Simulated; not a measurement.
# CoAg2O2, PBEsol: a self-consistent calculation at fixed positions

Program: an electronic-structure code (development build), plane waves with its own PAW datasets. The cell is a known structure type with other elements put in, at an estimated volume. It was generated, and needn't be a real material.

## Input

Lengths are in Å, energies in eV and positions fractional. Keys for the starting density, mixing and convergence are left out.

```yaml
crystal:
  lattice:
    - [2.965174, 0.0, 0.0]
    - [-1.482587, 2.567918, 0.0]
    - [-1.482587, 0.855973, 8.136204]
  atoms:
    - { symbol: Co, position: [0.0, 0.0, 0.0] }
    - { symbol: Ag, position: [0.21395, 0.78605, 0.64185] }
    - { symbol: Ag, position: [0.78605, 0.21395, 0.35815] }
    - { symbol: O, position: [0.37589, 0.62411, 0.12767] }
    - { symbol: O, position: [0.62411, 0.37589, 0.87233] }
kpoints:
  mp_grid: { grid: [7, 7, 3], shift: [0.0, 0.0, 0.0] }
magnetization:
  spin_polarized: false
scf:
  occupations: { method: fermi_dirac }
  lower_state_search: "off"
hamiltonian:
  pseudopotentials: { kind: paw }
  xc: pbesol
basis:
  ecutwfc: 420
```

## Result

- Free energy: -21256.5558 eV per cell, -4251.3112 eV per atom (its zero depends on the PAW datasets)
- Energy extrapolated to zero smearing: -21256.5174 eV per cell
- Valence electrons: 67
- k-points at the start of the run: 44
- Spin: not polarised

Electrons near each atom are the smooth valence density's integral over a sphere (radii in Å: Co 1.39, Ag 1.40, O 0.95). The spheres may overlap, only waves up to 11 Å⁻¹ are summed, and the values aren't ionic charges.

| Atom | Electrons |
|---|---|
| Co 1 | 17.19 |
| Ag 2 | 17.98 |
| Ag 3 | 17.98 |
| O 4 | 5.55 |
| O 5 | 5.55 |

Long-wave Fourier components of the smooth valence density, as its integral over the cell times exp(-iG·r), in electrons:

| h k l | d, Å | Re | Im |
|---|---|---|---|
| 0 0 1 | 8.136 | 1.73 | 0.00 |
| 0 0 2 | 4.068 | 7.60 | 0.00 |
| 0 0 3 | 2.712 | 26.5 | 0.00 |
| 0 1 0 | 2.554 | 10.9 | 0.00 |
| 1 0 0 | 2.554 | 10.9 | 0.00 |
| 1 -1 -1 | 2.554 | 10.9 | 0.00 |
| 0 1 1 | 2.513 | -8.16 | 0.00 |
| 1 0 -1 | 2.513 | -8.16 | 0.00 |
| 1 -1 0 | 2.513 | -8.16 | 0.00 |
| 0 1 -1 | 2.367 | 16.3 | 0.00 |
| 1 0 1 | 2.367 | 16.3 | 0.00 |
| 1 -1 -2 | 2.367 | 16.3 | 0.00 |
| 0 1 2 | 2.273 | 33.4 | 0.00 |
| 1 0 -2 | 2.273 | 33.4 | 0.00 |

This state isn't known to be the ground state.
